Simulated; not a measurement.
# K2P2B8H4, BLYP: a self-consistent calculation at fixed positions

Program: an electronic-structure code (development build), plane waves with its own PAW datasets. The cell is a known structure type with other elements put in, then strained and with its atoms displaced. It was generated, and needn't be a real material.

## Input

Lengths are in Å, energies in eV and positions fractional. Keys for the starting density, mixing and convergence are left out.

```yaml
crystal:
  lattice:
    - [-0.007984, 4.995371, 3.409626]
    - [0.112236, -4.992169, 3.404781]
    - [4.964099, -0.062229, -3.327655]
  atoms:
    - { symbol: K, position: [0.499172, 0.517111, 0.985913] }
    - { symbol: K, position: [0.265921, 0.765012, 0.500304] }
    - { symbol: P, position: [0.991612, 0.984269, 0.007565] }
    - { symbol: P, position: [0.734492, 0.221283, 0.49728] }
    - { symbol: B, position: [0.280904, 0.215054, 0.236562] }
    - { symbol: B, position: [0.977849, 0.049292, 0.777946] }
    - { symbol: B, position: [0.800467, 0.237562, 0.274376] }
    - { symbol: B, position: [0.956347, 0.515113, 0.736525] }
    - { symbol: B, position: [0.956439, 0.713098, 0.950107] }
    - { symbol: B, position: [0.777011, 0.004284, 0.068987] }
    - { symbol: B, position: [0.77017, 0.042, 0.568035] }
    - { symbol: B, position: [0.482146, 0.218203, 0.443789] }
    - { symbol: H, position: [0.285016, 0.350742, 0.38125] }
    - { symbol: H, position: [0.987084, 0.898992, 0.61052] }
    - { symbol: H, position: [0.65652, 0.223873, 0.115096] }
    - { symbol: H, position: [0.114989, 0.545694, 0.873157] }
kpoints:
  mp_grid: { grid: [4, 4, 4], shift: [0.0, 0.5, 0.0] }
magnetization:
  spin_polarized: false
scf:
  occupations: { method: fermi_dirac }
  lower_state_search: "off"
hamiltonian:
  pseudopotentials: { kind: paw }
  xc: blyp
basis:
  ecutwfc: 420
```

## Result

- Free energy: -5883.5241 eV per cell, -367.7203 eV per atom (its zero depends on the PAW datasets)
- Energy extrapolated to zero smearing: -5883.5048 eV per cell
- Valence electrons: 56
- k-points at the start of the run: 32
- Spin: not polarised

Electrons near each atom are the smooth valence density's integral over a sphere (radii in Å: K 1.40, P 1.39, B 1.15, H 0.66). The spheres may overlap, only waves up to 11 Å⁻¹ are summed, and the values aren't ionic charges.

| Atom | Electrons |
|---|---|
| K 1 | 7.96 |
| K 2 | 7.94 |
| P 3 | 7.58 |
| P 4 | 7.85 |
| B 5 | 4.35 |
| B 6 | 4.17 |
| B 7 | 4.23 |
| B 8 | 4.23 |
| B 9 | 3.78 |
| B 10 | 3.73 |
| B 11 | 4.14 |
| B 12 | 3.94 |
| H 13 | 0.96 |
| H 14 | 0.79 |
| H 15 | 0.93 |
| H 16 | 1.02 |

Long-wave Fourier components of the smooth valence density, as its integral over the cell times exp(-iG·r), in electrons:

| h k l | d, Å | Re | Im |
|---|---|---|---|
| 0 0 1 | 5.013 | -0.02 | 0.26 |
| 1 -1 0 | 4.993 | -0.28 | 0.95 |
| 0 1 0 | 4.989 | 2.48 | -2.09 |
| 1 0 0 | 4.936 | 1.84 | 1.99 |
| 1 0 -1 | 4.885 | 2.62 | -1.84 |
| 0 1 -1 | 4.824 | 1.39 | 3.85 |
| 1 -1 -1 | 3.581 | 16.6 | 0.23 |
| 1 -1 1 | 3.496 | 15.5 | 0.37 |
| 1 1 -1 | 3.406 | -0.73 | -0.30 |
| 0 1 1 | 2.924 | -9.66 | -0.78 |
| 1 -2 0 | 2.892 | -1.11 | 4.90 |
| 1 0 1 | 2.890 | -0.54 | 8.31 |
| 2 -1 -1 | 2.874 | -0.75 | -5.73 |
| 2 -1 0 | 2.861 | -5.57 | -0.25 |

This state isn't known to be the ground state.
